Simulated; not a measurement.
# ScN, PBE: a self-consistent calculation at fixed positions

Program: an electronic-structure code (development build), plane waves with its own PAW datasets. The cell is a known structure type with other elements put in, at an estimated volume. It was generated, and needn't be a real material.

## Input

Lengths are in Å, energies in eV and positions fractional. Keys for the starting density, mixing and convergence are left out.

```yaml
crystal:
  lattice:
    - [0.0, 2.223168, 2.223168]
    - [2.223168, 0.0, 2.223168]
    - [2.223168, 2.223168, 0.0]
  atoms:
    - { symbol: Sc, position: [0.0, 0.0, 0.0] }
    - { symbol: "N", position: [0.5, 0.5, 0.5] }
kpoints:
  mp_grid: { grid: [7, 7, 7], shift: [0.0, 0.0, 0.0] }
magnetization:
  spin_polarized: false
scf:
  occupations: { method: fermi_dirac }
  lower_state_search: "off"
hamiltonian:
  pseudopotentials: { kind: paw }
  xc: pbe
basis:
  ecutwfc: 420
```

## Result

- Free energy: -2523.5971 eV per cell, -1261.7986 eV per atom (its zero depends on the PAW datasets)
- Energy extrapolated to zero smearing: -2523.5952 eV per cell
- Valence electrons: 16
- k-points at the start of the run: 20
- Spin: not polarised

Electrons near each atom are the smooth valence density's integral over a sphere (radii in Å: Sc 1.40, N 1.02). The spheres may overlap, only waves up to 11 Å⁻¹ are summed, and the values aren't ionic charges.

| Atom | Electrons |
|---|---|
| Sc 1 | 10.07 |
| N 2 | 4.95 |

Long-wave Fourier components of the smooth valence density, as its integral over the cell times exp(-iG·r), in electrons:

| h k l | d, Å | Re | Im |
|---|---|---|---|
| 0 0 1 | 2.567 | 2.48 | 0.00 |
| 0 1 0 | 2.567 | 2.48 | 0.00 |
| 1 0 0 | 2.567 | 2.48 | 0.00 |
| 1 1 1 | 2.567 | 2.48 | 0.00 |
| 0 1 1 | 2.223 | 7.20 | 0.00 |
| 1 0 1 | 2.223 | 7.20 | 0.00 |
| 1 1 0 | 2.223 | 7.20 | 0.00 |
| 0 1 -1 | 1.572 | 3.80 | 0.00 |
| 1 0 -1 | 1.572 | 3.80 | 0.00 |
| 1 1 2 | 1.572 | 3.80 | 0.00 |
| 1 -1 0 | 1.572 | 3.80 | 0.00 |
| 1 2 1 | 1.572 | 3.80 | 0.00 |
| 2 1 1 | 1.572 | 3.80 | 0.00 |
| 0 1 2 | 1.341 | 1.08 | 0.00 |

This state isn't known to be the ground state.
